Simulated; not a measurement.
# In2Tl2Se4, PBE: a self-consistent calculation at fixed positions

Program: an electronic-structure code (development build), plane waves with its own PAW datasets. The cell is a crystal's, with a point defect. It was generated, and needn't be a real material.

## Input

Lengths are in Å, energies in eV and positions fractional. Keys for the starting density, mixing and convergence are left out.

```yaml
crystal:
  lattice:
    - [-3.976857, 3.975217, 3.367797]
    - [3.984941, -3.982571, 3.386016]
    - [3.988971, 3.994684, -3.376476]
  atoms:
    - { symbol: In, position: [0.776696, 0.269395, 0.516104] }
    - { symbol: Tl, position: [0.243627, 0.748418, 0.502287] }
    - { symbol: Se, position: [0.642829, 0.154869, 0.808078] }
    - { symbol: Se, position: [0.1575, 0.311408, 0.505683] }
    - { symbol: Se, position: [0.339388, 0.815906, 0.137292] }
    - { symbol: Se, position: [0.839931, 0.655046, 0.525031] }
    - { symbol: Tl, position: [0.212074, 0.20078, 0.934315] }
    - { symbol: In, position: [0.745091, 0.759791, 0.970708] }
kpoints:
  mp_grid: { grid: [4, 4, 3], shift: [0.0, 0.5, 0.0] }
magnetization:
  spin_polarized: false
scf:
  occupations: { method: fermi_dirac }
  lower_state_search: "off"
hamiltonian:
  pseudopotentials: { kind: paw }
  xc: pbe
basis:
  ecutwfc: 420
```

## Result

- Free energy: -55961.3753 eV per cell, -6995.1719 eV per atom (its zero depends on the PAW datasets)
- Energy extrapolated to zero smearing: -55961.3737 eV per cell
- Valence electrons: 116
- k-points at the start of the run: 24
- Spin: not polarised

Electrons near each atom are the smooth valence density's integral over a sphere (radii in Å: In 1.40, Tl 1.40, Se 1.40). The spheres may overlap, only waves up to 11 Å⁻¹ are summed, and the values aren't ionic charges.

| Atom | Electrons |
|---|---|
| In 1 | 11.77 |
| Tl 2 | 11.51 |
| Se 3 | 15.19 |
| Se 4 | 15.12 |
| Se 5 | 14.94 |
| Se 6 | 15.24 |
| Tl 7 | 11.20 |
| In 8 | 11.27 |

Long-wave Fourier components of the smooth valence density, as the integral over the cell of the density times exp(-iG·r), in electrons:

| h k l | d, Å | Re | Im |
|---|---|---|---|
| 0 0 1 | 5.646 | -14.8 | 12.6 |
| 1 -1 0 | 5.628 | -14.5 | 0.12 |
| 0 1 0 | 5.160 | 2.75 | 0.41 |
| 0 1 -1 | 5.158 | 2.26 | 4.38 |
| 1 0 -1 | 5.147 | -3.76 | -2.75 |
| 1 0 0 | 5.147 | 3.22 | -0.14 |
| 1 -1 -1 | 3.987 | 6.37 | -0.88 |
| 1 -1 1 | 3.985 | 14.0 | 4.91 |
| 1 1 -1 | 3.377 | 14.9 | 6.12 |
| 0 1 1 | 3.158 | 36.7 | 8.68 |
| 0 1 -2 | 3.157 | -34.1 | 2.01 |
| 1 0 -2 | 3.155 | 29.9 | -2.39 |
| 1 0 1 | 3.154 | -34.7 | -2.31 |
| 1 -2 0 | 3.154 | -26.3 | 4.02 |

This state isn't known to be the ground state.
